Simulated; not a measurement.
# ScB2Co3, PBEsol: a self-consistent calculation at fixed positions

Program: an electronic-structure code (development build), plane waves with its own PAW datasets. The cell is a known structure type with other elements put in, at an estimated volume. It was generated, and needn't be a real material.

## Input

Lengths are in Å, energies in eV and positions fractional. Keys for the starting density, mixing and convergence are left out.

```yaml
crystal:
  lattice:
    - [4.79107274, 0.0, 0.0]
    - [-2.39553588, 4.14919075, 0.0]
    - [0.0, 0.0, 2.9322253]
  atoms:
    - { symbol: Sc, position: [0.0, 0.0, 0.0] }
    - { symbol: B, position: [0.3333, 0.6667, 0.0] }
    - { symbol: B, position: [0.6666, 0.3333, 0.0] }
    - { symbol: Co, position: [0.5, 0.0, 0.5] }
    - { symbol: Co, position: [0.5, 0.5, 0.5] }
    - { symbol: Co, position: [0.0, 0.5, 0.5] }
kpoints:
  mp_grid: { grid: [4, 4, 6], shift: [0.0, 0.0, 0.0] }
magnetization:
  spin_polarized: false
scf:
  occupations: { method: fermi_dirac }
  lower_state_search: "off"
hamiltonian:
  pseudopotentials: { kind: paw }
  xc: pbesol
basis:
  ecutwfc: 420
```

## Result

- Free energy: -17699.4084 eV per cell, -2949.9014 eV per atom (its zero depends on the PAW datasets)
- Energy extrapolated to zero smearing: -17699.3572 eV per cell
- Valence electrons: 68
- k-points at the start of the run: 28
- Spin: not polarised

Electrons near each atom are the smooth valence density's integral over a sphere (radii in Å: Sc 1.40, B 1.15, Co 1.39). The spheres may overlap, only waves up to 11 Å⁻¹ are summed, and the values aren't ionic charges.

| Atom | Electrons |
|---|---|
| Sc 1 | 9.82 |
| B 2 | 3.30 |
| B 3 | 3.30 |
| Co 4 | 17.70 |
| Co 5 | 17.70 |
| Co 6 | 17.70 |

Long-wave Fourier components of the smooth valence density, as its integral over the cell times exp(-iG·r), in electrons:

| h k l | d, Å | Re | Im |
|---|---|---|---|
| 0 1 0 | 4.149 | -8.41 | 0.00 |
| 1 0 0 | 4.149 | -8.41 | 0.00 |
| 1 -1 0 | 4.149 | -8.41 | 0.00 |
| 0 0 1 | 2.932 | -28.6 | 0.00 |
| 1 1 0 | 2.396 | -4.27 | 0.00 |
| 1 -2 0 | 2.396 | -4.27 | 0.00 |
| 2 -1 0 | 2.396 | -4.27 | 0.00 |
| 0 1 1 | 2.395 | 15.2 | 0.00 |
| 0 1 -1 | 2.395 | 15.2 | 0.00 |
| 1 0 1 | 2.395 | 15.2 | 0.00 |
| 1 0 -1 | 2.395 | 15.2 | 0.00 |
| 1 -1 1 | 2.395 | 15.2 | 0.00 |
| 1 -1 -1 | 2.395 | 15.2 | 0.00 |
| 0 2 0 | 2.075 | 33.1 | 0.00 |

This state isn't known to be the ground state.
